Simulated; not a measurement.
# GaCo2Ti, r2SCAN: a self-consistent calculation at fixed positions

Program: an electronic-structure code (development build), plane waves with its own PAW datasets. The cell is a crystal's, with a point defect. It was generated, and needn't be a real material.

## Input

Lengths are in Å, energies in eV and positions fractional. Keys for the starting density, mixing and convergence are left out.

```yaml
crystal:
  lattice:
    - [-0.088358, 2.874641, 3.008326]
    - [2.904535, -0.061578, 2.981546]
    - [2.841778, 2.785105, 0.001179]
  atoms:
    - { symbol: Ga, position: [0.976101, 0.013617, 0.01039] }
    - { symbol: Co, position: [0.516919, 0.534574, 0.48649], spin: 3.0 }
    - { symbol: Co, position: [0.277099, 0.202206, 0.249731], spin: 3.0 }
    - { symbol: Ti, position: [0.792296, 0.721781, 0.760453], spin: 1.0 }
kpoints:
  mp_grid: { grid: [5, 5, 5], shift: [0.0, 0.0, 0.0] }
magnetization:
  spin_polarized: true
scf:
  occupations: { method: tetrahedron }
hamiltonian:
  pseudopotentials: { kind: paw }
  xc: r2scan
basis:
  ecutwfc: 500
```

## Result

- Free energy: -16558.0548 eV per cell, -4139.5137 eV per atom (its zero depends on the PAW datasets)
- Valence electrons: 59
- k-points at the start of the run: 63
- Spin: collinear
- Total spin moment of the cell: about 3.0 μB

Electrons near each atom are the smooth valence density's integral over a sphere (radii in Å: Ga 1.40, Co 1.39, Ti 1.40). The spheres may overlap, only waves up to 11 Å⁻¹ are summed, and the values aren't ionic charges. The spin moments are the program's own, from other spheres that don't overlap.

| Atom | Electrons | Spin moment, μB |
|---|---|---|
| Ga 1 | 12.65 | 0.01 |
| Co 2 | 16.92 | 1.76 |
| Co 3 | 16.93 | 1.51 |
| Ti 4 | 11.29 | -0.16 |

Long-wave Fourier components of the smooth valence density, as the integral over the cell of the density times exp(-iG·r), in electrons:

| h k l | d, Å | Re | Im |
|---|---|---|---|
| 1 0 0 | 3.455 | -3.81 | -2.57 |
| 0 1 0 | 3.414 | -0.81 | -2.82 |
| 1 1 1 | 3.315 | -6.21 | 8.46 |
| 0 0 1 | 3.312 | -3.02 | -7.13 |
| 1 1 0 | 2.994 | 1.24 | -4.43 |
| 0 1 1 | 2.914 | 2.21 | -7.52 |
| 1 0 1 | 2.858 | 2.37 | 4.87 |
| 1 0 -1 | 2.097 | 31.5 | -3.05 |
| 1 -1 0 | 2.096 | 30.3 | -3.90 |
| 1 2 1 | 2.080 | 29.9 | -0.71 |
| 2 1 1 | 2.077 | 30.7 | -4.67 |
| 0 1 -1 | 2.058 | 30.5 | 1.01 |
| 1 1 2 | 1.989 | 30.2 | -1.67 |
| 2 1 0 | 1.811 | -2.73 | 9.74 |

This state isn't known to be the ground state.
